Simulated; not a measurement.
# CoS4Mo2, PBE: a self-consistent calculation at fixed positions

Program: an electronic-structure code (development build), plane waves with its own PAW datasets. The cell matches entry 2106827 of the Crystallography Open Database, at 0.982 times its volume per atom.

## Input

Lengths are in Å, energies in eV and positions fractional. Keys for the starting density, mixing and convergence are left out.

```yaml
crystal:
  lattice:
    - [0.0, 3.257428, 0.0]
    - [3.672614, -1.628714, 5.131289]
    - [2.833794, 0.0, -5.131289]
  atoms:
    - { symbol: Co, position: [0.0, 0.0, 0.0] }
    - { symbol: S, position: [0.3622, 0.7244, 0.0228] }
    - { symbol: S, position: [0.6378, 0.2756, 0.9772] }
    - { symbol: S, position: [0.1045, 0.209, 0.4411] }
    - { symbol: S, position: [0.8955, 0.791, 0.5589] }
    - { symbol: Mo, position: [0.2569, 0.5138, 0.3095] }
    - { symbol: Mo, position: [0.7431, 0.4862, 0.6905] }
kpoints:
  mp_grid: { grid: [6, 3, 4], shift: [0.0, 0.0, 0.0] }
magnetization:
  spin_polarized: false
scf:
  occupations: { method: fermi_dirac }
  lower_state_search: "off"
hamiltonian:
  pseudopotentials: { kind: paw }
  xc: pbe
basis:
  ecutwfc: 420
```

## Result

- Free energy: -18650.7028 eV per cell, -2664.3861 eV per atom (its zero depends on the PAW datasets)
- Energy extrapolated to zero smearing: -18650.6332 eV per cell
- Valence electrons: 69
- k-points at the start of the run: 38
- Spin: not polarised

Electrons near each atom are the smooth valence density's integral over a sphere (radii in Å: Co 1.39, S 1.32, Mo 1.40). The spheres may overlap, only waves up to 11 Å⁻¹ are summed, and the values aren't ionic charges.

| Atom | Electrons |
|---|---|
| Co 1 | 16.78 |
| S 2 | 5.51 |
| S 3 | 5.51 |
| S 4 | 5.63 |
| S 5 | 5.63 |
| Mo 6 | 12.94 |
| Mo 7 | 12.94 |

Long-wave Fourier components of the smooth valence density, as its integral over the cell times exp(-iG·r), in electrons:

| h k l | d, Å | Re | Im |
|---|---|---|---|
| 0 1 0 | 5.696 | -6.78 | 0.00 |
| 0 0 1 | 5.291 | 7.44 | 0.00 |
| 0 1 -1 | 5.131 | 19.8 | 0.00 |
| 0 1 1 | 3.242 | 17.0 | 0.00 |
| 0 2 -1 | 3.133 | 10.1 | 0.00 |
| 1 0 0 | 3.132 | 12.9 | 0.00 |
| 1 -1 0 | 3.132 | 12.9 | 0.00 |
| 0 1 -2 | 2.929 | 19.7 | 0.00 |
| 0 2 0 | 2.848 | 18.0 | 0.00 |
| 1 0 -1 | 2.847 | 21.1 | 0.00 |
| 1 -1 1 | 2.847 | 21.1 | 0.00 |
| 0 0 2 | 2.645 | 8.98 | 0.00 |
| 0 2 -2 | 2.566 | -5.89 | 0.00 |
| 1 0 1 | 2.565 | -6.64 | 0.00 |

This state isn't known to be the ground state.
